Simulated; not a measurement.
# Os4As8, PBE: a self-consistent calculation at fixed positions

Program: an electronic-structure code (development build), plane waves with its own PAW datasets. The cell is a slab in vacuum. It was generated, and needn't be a real material.

## Input

Lengths are in Å, energies in eV and positions fractional. Keys for the starting density, mixing and convergence are left out.

```yaml
crystal:
  lattice:
    - [6.900947, 0.0, 0.0]
    - [0.02845, 5.307558, 0.0]
    - [0.0, 0.0, 22.52488649]
  atoms:
    - { symbol: Os, position: [0.840116, 0.002607, 0.47551689] }
    - { symbol: Os, position: [0.622922, 0.000716, 0.60235105] }
    - { symbol: Os, position: [0.327019, 0.498446, 0.48594185] }
    - { symbol: Os, position: [0.140637, 0.515883, 0.60220154] }
    - { symbol: As, position: [0.325457, 0.157636, 0.40118357] }
    - { symbol: As, position: [0.127914, 0.163977, 0.51848524] }
    - { symbol: As, position: [0.552716, 0.823926, 0.43005459] }
    - { symbol: As, position: [0.363132, 0.822585, 0.54926132] }
    - { symbol: As, position: [0.068137, 0.683208, 0.42884809] }
    - { symbol: As, position: [0.856548, 0.684221, 0.55587289] }
    - { symbol: As, position: [0.855172, 0.324014, 0.39764895] }
    - { symbol: As, position: [0.641164, 0.346363, 0.52362329] }
kpoints:
  mp_grid: { grid: [3, 4, 1], shift: [0.5, 0.0, 0.0] }
magnetization:
  spin_polarized: false
scf:
  occupations: { method: fermi_dirac }
hamiltonian:
  pseudopotentials: { kind: paw }
  xc: pbe
basis:
  ecutwfc: 420
```

## Result

- Free energy: -84377.6500 eV per cell, -7031.4708 eV per atom (its zero depends on the PAW datasets)
- Energy extrapolated to zero smearing: -84377.4685 eV per cell
- Valence electrons: 184
- k-points at the start of the run: 7
- Spin: not polarised

Electrons near each atom are the smooth valence density's integral over a sphere (radii in Å: Os 1.40, As 1.40). The spheres may overlap, only waves up to 11 Å⁻¹ are summed, and the values aren't ionic charges.

| Atom | Electrons |
|---|---|
| Os 1 | 15.12 |
| Os 2 | 14.67 |
| Os 3 | 15.25 |
| Os 4 | 14.65 |
| As 5 | 13.85 |
| As 6 | 14.38 |
| As 7 | 14.09 |
| As 8 | 14.58 |
| As 9 | 14.14 |
| As 10 | 14.34 |
| As 11 | 13.89 |
| As 12 | 14.26 |

Long-wave Fourier components of the smooth valence density, as the integral over the cell of the density times exp(-iG·r), in electrons:

| h k l | d, Å | Re | Im |
|---|---|---|---|
| 0 0 1 | 22.525 | -165 | -1.67 |
| 0 0 2 | 11.262 | 116 | 2.72 |
| 0 0 3 | 7.508 | -55.5 | -2.37 |
| 1 0 0 | 6.901 | 1.91 | -3.16 |
| 1 0 1 | 6.598 | -2.28 | 0.43 |
| 1 0 -1 | 6.598 | -0.77 | 5.53 |
| 1 0 2 | 5.884 | 1.95 | 1.55 |
| 1 0 -2 | 5.884 | -0.90 | -6.58 |
| 0 0 4 | 5.631 | 3.46 | -0.14 |
| 0 1 0 | 5.308 | 1.71 | 3.73 |
| 0 1 1 | 5.166 | -10.2 | -6.36 |
| 0 1 -1 | 5.166 | 7.29 | -2.45 |
| 1 0 3 | 5.081 | -1.20 | -2.13 |
| 1 0 -3 | 5.081 | 2.48 | 6.07 |

This state isn't known to be the ground state.
